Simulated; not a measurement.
# PbNiF6, PBE: a self-consistent calculation at fixed positions

Program: an electronic-structure code (development build), plane waves with its own PAW datasets. The cell is strained, with displaced atoms. It was generated, and needn't be a real material.

## Input

Lengths are in Å, energies in eV and positions fractional. Keys for the starting density, mixing and convergence are left out.

```yaml
crystal:
  lattice:
    - [2.601447, 4.569596, 0.009489]
    - [-2.538441, 4.53322, 0.007926]
    - [-0.019602, -3.025263, 4.680511]
  atoms:
    - { symbol: Pb, position: [0.498923, 0.500022, 0.500356] }
    - { symbol: Ni, position: [0.986077, 0.003987, 0.013676] }
    - { symbol: F, position: [0.231904, 0.633023, 0.768149] }
    - { symbol: F, position: [0.891826, 0.255941, 0.778913] }
    - { symbol: F, position: [0.61836, 0.908195, 0.755035] }
    - { symbol: F, position: [0.760835, 0.402135, 0.254231] }
    - { symbol: F, position: [0.081992, 0.77692, 0.254079] }
    - { symbol: F, position: [0.36241, 0.117904, 0.24045] }
kpoints:
  mp_grid: { grid: [4, 4, 4], shift: [0.5, 0.0, 0.0] }
magnetization:
  spin_polarized: false
scf:
  occupations: { method: fermi_dirac }
  lower_state_search: "off"
hamiltonian:
  pseudopotentials: { kind: paw }
  xc: pbe
basis:
  ecutwfc: 420
```

## Result

- Free energy: -22593.5511 eV per cell, -2824.1939 eV per atom (its zero depends on the PAW datasets)
- Energy extrapolated to zero smearing: -22593.4698 eV per cell
- Valence electrons: 74
- k-points at the start of the run: 32
- Spin: not polarised

Electrons near each atom are the smooth valence density's integral over a sphere (radii in Å: Pb 1.40, Ni 1.38, F 0.96). The spheres may overlap, only waves up to 11 Å⁻¹ are summed, and the values aren't ionic charges.

| Atom | Electrons |
|---|---|
| Pb 1 | 12.11 |
| Ni 2 | 17.85 |
| F 3 | 6.67 |
| F 4 | 6.68 |
| F 5 | 6.68 |
| F 6 | 6.68 |
| F 7 | 6.69 |
| F 8 | 6.69 |

Long-wave Fourier components of the smooth valence density, as its integral over the cell times exp(-iG·r), in electrons:

| h k l | d, Å | Re | Im |
|---|---|---|---|
| 0 0 1 | 4.686 | 7.44 | -1.41 |
| 1 1 -1 | 4.325 | 7.76 | 1.16 |
| 1 0 0 | 4.291 | 8.21 | 1.60 |
| 0 1 0 | 4.243 | 6.87 | -0.23 |
| 1 1 0 | 3.827 | 26.2 | 0.45 |
| 1 0 -1 | 3.787 | 27.0 | 3.26 |
| 0 1 -1 | 3.757 | 26.8 | -0.14 |
| 1 1 -2 | 2.777 | 16.8 | 0.85 |
| 1 0 1 | 2.774 | 17.1 | -0.91 |
| 0 1 1 | 2.760 | 16.6 | -1.86 |
| 2 1 -1 | 2.629 | 3.65 | 2.45 |
| 1 2 -1 | 2.597 | 3.79 | 2.69 |
| 1 -1 0 | 2.570 | 5.48 | -0.61 |
| 1 1 1 | 2.396 | 4.87 | -0.11 |

This state isn't known to be the ground state.
